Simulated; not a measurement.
# K2S8Ce2Si2, PBE: a self-consistent calculation at fixed positions

Program: an electronic-structure code (development build), plane waves with its own PAW datasets. The cell is a slab in vacuum. It was generated, and needn't be a real material.

## Input

Lengths are in Å, energies in eV and positions fractional. Keys for the starting density, mixing and convergence are left out.

```yaml
crystal:
  lattice:
    - [8.789783, 0.0, 0.0]
    - [0.096084, -6.622462, 0.0]
    - [0.0, 0.0, 19.052087]
  atoms:
    - { symbol: K, position: [0.876462, 0.261139, 0.072217] }
    - { symbol: K, position: [0.888969, 0.768453, 0.253527] }
    - { symbol: S, position: [0.158129, 0.021627, 0.161979] }
    - { symbol: S, position: [0.612683, 0.474476, 0.158556] }
    - { symbol: S, position: [0.631089, 0.029909, 0.164785] }
    - { symbol: S, position: [0.146749, 0.514208, 0.166521] }
    - { symbol: Ce, position: [0.385436, 0.257844, 0.090784] }
    - { symbol: Ce, position: [0.378225, 0.762738, 0.240556] }
    - { symbol: Si, position: [0.135218, 0.273425, 0.23359] }
    - { symbol: Si, position: [0.61069, 0.742481, 0.097285] }
    - { symbol: S, position: [0.944659, 0.236236, 0.297097] }
    - { symbol: S, position: [0.834, 0.741767, 0.031392] }
    - { symbol: S, position: [0.348561, 0.29068, 0.289094] }
    - { symbol: S, position: [0.416675, 0.762306, 0.032995] }
kpoints:
  mp_grid: { grid: [2, 3, 1], shift: [0.5, 0.0, 0.0] }
magnetization:
  spin_polarized: false
scf:
  occupations: { method: fermi_dirac }
  lower_state_search: "off"
hamiltonian:
  pseudopotentials: { kind: paw }
  xc: pbe
basis:
  ecutwfc: 420
```

## Result

- Free energy: -24728.5544 eV per cell, -1766.3253 eV per atom (its zero depends on the PAW datasets)
- Energy extrapolated to zero smearing: -24728.1750 eV per cell
- Valence electrons: 98
- k-points at the start of the run: 3
- Spin: not polarised

Electrons near each atom are the smooth valence density's integral over a sphere (radii in Å: K 1.40, S 1.32, Ce 1.40, Si 1.40). The spheres may overlap, only waves up to 11 Å⁻¹ are summed, and the values aren't ionic charges.

| Atom | Electrons |
|---|---|
| K 1 | 7.81 |
| K 2 | 7.80 |
| S 3 | 5.43 |
| S 4 | 5.44 |
| S 5 | 5.30 |
| S 6 | 5.49 |
| Ce 7 | 9.22 |
| Ce 8 | 9.18 |
| Si 9 | 4.26 |
| Si 10 | 3.82 |
| S 11 | 5.36 |
| S 12 | 5.18 |
| S 13 | 5.31 |
| S 14 | 5.32 |

Long-wave Fourier components of the smooth valence density, as its integral over the cell times exp(-iG·r), in electrons:

| h k l | d, Å | Re | Im |
|---|---|---|---|
| 0 0 1 | 19.052 | 42.4 | -70.4 |
| 0 0 2 | 9.526 | -21.0 | -39.6 |
| 1 0 0 | 8.789 | -4.92 | -5.21 |
| 1 0 1 | 7.981 | -14.8 | 4.20 |
| 1 0 -1 | 7.981 | 0.39 | 0.76 |
| 0 1 0 | 6.622 | -0.74 | -1.94 |
| 1 0 2 | 6.460 | -4.43 | 18.5 |
| 1 0 -2 | 6.460 | -3.48 | 1.52 |
| 0 0 3 | 6.351 | -7.35 | -0.23 |
| 0 1 1 | 6.255 | -3.30 | 0.57 |
| 0 1 -1 | 6.255 | 1.93 | 0.15 |
| 0 1 2 | 5.438 | -4.27 | -1.12 |
| 0 1 -2 | 5.438 | 2.54 | -2.19 |
| 1 1 0 | 5.326 | -5.13 | -4.24 |

This state isn't known to be the ground state.
